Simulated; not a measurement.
# Nd4Sb8Ru4, PBE: a self-consistent calculation at fixed positions

Program: an electronic-structure code (development build), plane waves with its own PAW datasets. The cell is disordered. It was generated, and needn't be a real material.

## Input

Lengths are in Å, energies in eV and positions fractional. Keys for the starting density, mixing and convergence are left out.

```yaml
crystal:
  lattice:
    - [6.536535, -1.586802, 1.562976]
    - [-0.890942, 7.177365, -0.68032]
    - [0.860484, -1.134565, 8.783258]
  atoms:
    - { symbol: Nd, position: [0.68008, 0.434408, 0.644592] }
    - { symbol: Nd, position: [0.600973, 0.904216, 0.579] }
    - { symbol: Nd, position: [0.187523, 0.483537, 0.704126] }
    - { symbol: Nd, position: [0.54232, 0.126115, 0.970433] }
    - { symbol: Sb, position: [0.627245, 0.569859, 0.002522] }
    - { symbol: Sb, position: [0.821001, 0.856818, 0.807448] }
    - { symbol: Sb, position: [0.050849, 0.300415, 0.411461] }
    - { symbol: Sb, position: [0.091644, 0.942901, 0.408347] }
    - { symbol: Sb, position: [0.214424, 0.116599, 0.795804] }
    - { symbol: Sb, position: [0.421461, 0.806891, 0.222901] }
    - { symbol: Sb, position: [0.098342, 0.187941, 0.110373] }
    - { symbol: Sb, position: [0.188216, 0.727577, 0.020886] }
    - { symbol: Ru, position: [0.677597, 0.163909, 0.319865] }
    - { symbol: Ru, position: [0.941014, 0.548641, 0.289291] }
    - { symbol: Ru, position: [0.828808, 0.835304, 0.213054] }
    - { symbol: Ru, position: [0.483516, 0.514132, 0.340334] }
kpoints:
  mp_grid: { grid: [3, 3, 2], shift: [0.0, 0.0, 0.5] }
magnetization:
  spin_polarized: false
scf:
  occupations: { method: fermi_dirac }
  lower_state_search: "off"
hamiltonian:
  pseudopotentials: { kind: paw }
  xc: pbe
basis:
  ecutwfc: 420
```

## Result

- Free energy: -104704.4075 eV per cell, -6544.0255 eV per atom (its zero depends on the PAW datasets)
- Energy extrapolated to zero smearing: -104703.1667 eV per cell
- Valence electrons: 240
- k-points at the start of the run: 9
- Spin: not polarised

Electrons near each atom are the smooth valence density's integral over a sphere (radii in Å: Nd 1.40, Sb 1.40, Ru 1.40). The spheres may overlap, only waves up to 11 Å⁻¹ are summed, and the values aren't ionic charges.

| Atom | Electrons |
|---|---|
| Nd 1 | 11.65 |
| Nd 2 | 11.61 |
| Nd 3 | 11.64 |
| Nd 4 | 11.66 |
| Sb 5 | 13.35 |
| Sb 6 | 13.35 |
| Sb 7 | 13.48 |
| Sb 8 | 13.27 |
| Sb 9 | 13.37 |
| Sb 10 | 13.45 |
| Sb 11 | 13.37 |
| Sb 12 | 13.32 |
| Ru 13 | 15.05 |
| Ru 14 | 15.05 |
| Ru 15 | 15.27 |
| Ru 16 | 14.93 |

Long-wave Fourier components of the smooth valence density, as its integral over the cell times exp(-iG·r), in electrons:

| h k l | d, Å | Re | Im |
|---|---|---|---|
| 0 0 1 | 8.294 | 1.40 | -38.2 |
| 0 1 0 | 6.716 | 4.30 | 10.4 |
| 1 0 0 | 6.160 | 5.58 | 9.94 |
| 1 0 1 | 5.808 | 1.25 | -16.8 |
| 0 1 -1 | 5.556 | -1.55 | 10.8 |
| 1 -1 1 | 5.553 | 13.7 | -1.51 |
| 1 -1 0 | 5.468 | 17.8 | 5.49 |
| 0 1 1 | 4.938 | 17.0 | 17.5 |
| 1 0 -1 | 4.379 | -13.9 | -0.54 |
| 0 0 2 | 4.147 | -25.5 | 18.4 |
| 1 -1 2 | 4.066 | 2.91 | -1.09 |
| 1 0 2 | 4.016 | -10.6 | -2.36 |
| 1 -1 -1 | 3.967 | -1.26 | -23.6 |
| 1 1 0 | 3.965 | -4.37 | -7.16 |

This state isn't known to be the ground state.
